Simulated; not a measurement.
# Cs4H2Bi2, PBE: a self-consistent calculation at fixed positions

Program: an electronic-structure code (development build), plane waves with its own PAW datasets. The cell is disordered. It was generated, and needn't be a real material.

## Input

Lengths are in Å, energies in eV and positions fractional. Keys for the starting density, mixing and convergence are left out.

```yaml
crystal:
  lattice:
    - [5.878427, 0.385234, -0.928549]
    - [0.58758, 6.149649, 0.486828]
    - [-0.790751, -0.599287, 7.171088]
  atoms:
    - { symbol: Cs, position: [0.805212, 0.094261, 0.487584] }
    - { symbol: Cs, position: [0.151281, 0.552523, 0.711432] }
    - { symbol: Cs, position: [0.524185, 0.004774, 0.88787] }
    - { symbol: Cs, position: [0.24127, 0.749305, 0.224591] }
    - { symbol: H, position: [0.544008, 0.658843, 0.571055] }
    - { symbol: H, position: [0.704702, 0.65726, 0.345222] }
    - { symbol: Bi, position: [0.162246, 0.261652, 0.271183] }
    - { symbol: Bi, position: [0.677825, 0.438979, 0.120145] }
kpoints:
  mp_grid: { grid: [3, 3, 3], shift: [0.0, 0.0, 0.0] }
magnetization:
  spin_polarized: false
scf:
  occupations: { method: fermi_dirac }
  lower_state_search: "off"
hamiltonian:
  pseudopotentials: { kind: paw }
  xc: pbe
basis:
  ecutwfc: 420
```

## Result

- Free energy: -47505.4738 eV per cell, -5938.1842 eV per atom (its zero depends on the PAW datasets)
- Energy extrapolated to zero smearing: -47505.4404 eV per cell
- Valence electrons: 68
- k-points at the start of the run: 14
- Spin: not polarised

Electrons near each atom are the smooth valence density's integral over a sphere (radii in Å: Cs 1.40, H 0.66, Bi 1.40). The spheres may overlap, only waves up to 11 Å⁻¹ are summed, and the values aren't ionic charges.

| Atom | Electrons |
|---|---|
| Cs 1 | 6.75 |
| Cs 2 | 6.71 |
| Cs 3 | 6.72 |
| Cs 4 | 6.80 |
| H 5 | 0.58 |
| H 6 | 0.58 |
| Bi 7 | 13.06 |
| Bi 8 | 12.99 |

Long-wave Fourier components of the smooth valence density, as its integral over the cell times exp(-iG·r), in electrons:

| h k l | d, Å | Re | Im |
|---|---|---|---|
| 0 0 1 | 6.974 | 4.10 | -18.7 |
| 0 1 0 | 6.129 | -8.05 | -10.9 |
| 1 0 0 | 5.685 | -0.32 | -2.91 |
| 1 0 -1 | 5.131 | -7.10 | 7.55 |
| 0 1 1 | 4.663 | -16.3 | 6.84 |
| 0 1 -1 | 4.547 | 4.43 | -5.63 |
| 1 1 0 | 4.511 | 0.87 | -4.85 |
| 1 1 -1 | 4.175 | 14.8 | -1.42 |
| 1 0 1 | 3.921 | -11.5 | 0.20 |
| 1 -1 0 | 3.893 | -3.12 | 3.64 |
| 1 -1 -1 | 3.731 | 0.51 | -2.18 |
| 1 1 1 | 3.491 | -11.1 | -9.18 |
| 0 0 2 | 3.487 | -10.6 | -5.46 |
| 1 0 -2 | 3.407 | -12.5 | 16.3 |

This state isn't known to be the ground state.
